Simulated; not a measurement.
# Zr2Al4, PBE: a self-consistent calculation at fixed positions

Program: an electronic-structure code (development build), plane waves with its own PAW datasets. The cell is a known structure type with other elements put in, at an estimated volume. It was generated, and needn't be a real material.

## Input

Lengths are in Å, energies in eV and positions fractional. Keys for the starting density, mixing and convergence are left out.

```yaml
crystal:
  lattice:
    - [0.0, 3.740614, 3.740614]
    - [3.740614, 0.0, 3.740614]
    - [3.740614, 3.740614, 0.0]
  atoms:
    - { symbol: Zr, position: [0.0, 0.0, 0.0] }
    - { symbol: Zr, position: [0.25, 0.25, 0.25] }
    - { symbol: Al, position: [0.625, 0.625, 0.625] }
    - { symbol: Al, position: [0.125, 0.625, 0.625] }
    - { symbol: Al, position: [0.625, 0.625, 0.125] }
    - { symbol: Al, position: [0.625, 0.125, 0.625] }
kpoints:
  mp_grid: { grid: [4, 4, 4], shift: [0.0, 0.0, 0.0] }
magnetization:
  spin_polarized: false
scf:
  occupations: { method: cold, width: 0.0119 }
  lower_state_search: "off"
hamiltonian:
  pseudopotentials: { kind: paw }
  xc: pbe
basis:
  ecutwfc: 420
```

## Result

- Free energy: -10520.9158 eV per cell, -1753.4860 eV per atom (its zero depends on the PAW datasets)
- Energy extrapolated to zero smearing: -10520.9158 eV per cell
- Valence electrons: 36
- k-points at the start of the run: 8
- Spin: not polarised

Electrons near each atom are the smooth valence density's integral over a sphere (radii in Å: Zr 1.40, Al 1.40). The spheres may overlap, only waves up to 11 Å⁻¹ are summed, and the values aren't ionic charges.

| Atom | Electrons |
|---|---|
| Zr 1 | 10.05 |
| Zr 2 | 10.05 |
| Al 3 | 2.36 |
| Al 4 | 2.36 |
| Al 5 | 2.36 |
| Al 6 | 2.36 |

Long-wave Fourier components of the smooth valence density, as the integral over the cell of the density times exp(-iG·r), in electrons:

| h k l | d, Å | Re | Im |
|---|---|---|---|
| 0 1 0 | 4.319 | 6.33 | -6.33 |
| 1 0 0 | 4.319 | 6.33 | -6.33 |
| 1 1 1 | 4.319 | 6.33 | 6.33 |
| 0 0 1 | 4.319 | 6.33 | -6.33 |
| 1 -1 0 | 2.645 | 9.98 | 0.00 |
| 1 2 1 | 2.645 | 9.98 | 0.00 |
| 2 1 1 | 2.645 | 9.98 | 0.00 |
| 0 1 -1 | 2.645 | 9.98 | 0.00 |
| 1 0 -1 | 2.645 | 9.98 | 0.00 |
| 1 1 2 | 2.645 | 9.98 | 0.00 |
| 1 2 0 | 2.256 | 3.87 | 3.87 |
| 1 -1 1 | 2.256 | 3.87 | -3.87 |
| 1 -1 -1 | 2.256 | 3.87 | 3.87 |
| 2 1 0 | 2.256 | 3.87 | 3.87 |

This state isn't known to be the ground state.
